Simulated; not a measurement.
# Be4B16, PBE: a self-consistent calculation at fixed positions

Program: an electronic-structure code (development build), plane waves with its own PAW datasets. The cell is a slab in vacuum. It was generated, and needn't be a real material.

## Input

Lengths are in Å, energies in eV and positions fractional. Keys for the starting density, mixing and convergence are left out.

```yaml
crystal:
  lattice:
    - [3.700585, 0.0, 0.0]
    - [0.132832, 3.759606, 0.0]
    - [0.0, 0.0, 22.285748]
  atoms:
    - { symbol: Be, position: [0.112823, 0.130979, 0.054091] }
    - { symbol: Be, position: [0.402093, 0.399094, 0.151812] }
    - { symbol: Be, position: [0.761877, 0.693125, 0.265798] }
    - { symbol: Be, position: [0.984356, 0.942592, 0.365184] }
    - { symbol: B, position: [0.90529, 0.627928, 0.030394] }
    - { symbol: B, position: [0.224262, 0.8746, 0.138704] }
    - { symbol: B, position: [0.507564, 0.143994, 0.240961] }
    - { symbol: B, position: [0.746215, 0.393532, 0.351966] }
    - { symbol: B, position: [0.369849, 0.647574, 0.0703] }
    - { symbol: B, position: [0.624648, 0.899842, 0.172543] }
    - { symbol: B, position: [0.949189, 0.113088, 0.282537] }
    - { symbol: B, position: [0.163015, 0.502279, 0.391909] }
    - { symbol: B, position: [0.62592, 0.903415, 0.032112] }
    - { symbol: B, position: [0.89489, 0.193828, 0.132994] }
    - { symbol: B, position: [0.200578, 0.475498, 0.237887] }
    - { symbol: B, position: [0.423181, 0.734667, 0.35285] }
    - { symbol: B, position: [0.636071, 0.307077, 0.077029] }
    - { symbol: B, position: [0.913901, 0.632909, 0.17627] }
    - { symbol: B, position: [0.225291, 0.904948, 0.292277] }
    - { symbol: B, position: [0.474918, 0.140872, 0.393481] }
kpoints:
  mp_grid: { grid: [5, 5, 1], shift: [0.0, 0.5, 0.0] }
magnetization:
  spin_polarized: false
scf:
  occupations: { method: fermi_dirac }
  lower_state_search: "off"
hamiltonian:
  pseudopotentials: { kind: paw }
  xc: pbe
basis:
  ecutwfc: 420
```

## Result

- Free energy: -2850.9480 eV per cell, -142.5474 eV per atom (its zero depends on the PAW datasets)
- Energy extrapolated to zero smearing: -2850.8709 eV per cell
- Valence electrons: 56
- k-points at the start of the run: 13
- Spin: not polarised

Electrons near each atom are the smooth valence density's integral over a sphere (radii in Å: Be 1.31, B 1.15). The spheres may overlap, only waves up to 11 Å⁻¹ are summed, and the values aren't ionic charges.

| Atom | Electrons |
|---|---|
| Be 1 | 2.72 |
| Be 2 | 3.10 |
| Be 3 | 2.90 |
| Be 4 | 3.15 |
| B 5 | 3.22 |
| B 6 | 3.61 |
| B 7 | 3.28 |
| B 8 | 3.31 |
| B 9 | 3.55 |
| B 10 | 3.81 |
| B 11 | 3.81 |
| B 12 | 3.19 |
| B 13 | 3.53 |
| B 14 | 3.60 |
| B 15 | 3.20 |
| B 16 | 3.74 |
| B 17 | 3.66 |
| B 18 | 3.69 |
| B 19 | 4.03 |
| B 20 | 3.07 |

Long-wave Fourier components of the smooth valence density, as its integral over the cell times exp(-iG·r), in electrons:

| h k l | d, Å | Re | Im |
|---|---|---|---|
| 0 0 1 | 22.286 | 10.0 | -39.2 |
| 0 0 2 | 11.143 | -7.62 | -4.84 |
| 0 0 3 | 7.429 | 6.41 | -8.86 |
| 0 0 4 | 5.571 | -6.00 | -6.69 |
| 0 0 5 | 4.457 | 2.29 | 0.03 |
| 0 1 0 | 3.760 | 1.08 | 1.67 |
| 0 0 6 | 3.714 | -0.40 | -6.13 |
| 0 1 1 | 3.707 | 0.94 | 0.91 |
| 0 1 -1 | 3.707 | -0.06 | 3.69 |
| 1 0 0 | 3.698 | -1.03 | 0.10 |
| 1 0 1 | 3.648 | -0.86 | 3.34 |
| 1 0 -1 | 3.648 | 0.93 | 2.92 |
| 0 1 2 | 3.562 | -0.79 | 0.24 |
| 0 1 -2 | 3.562 | -3.14 | 1.32 |

This state isn't known to be the ground state.
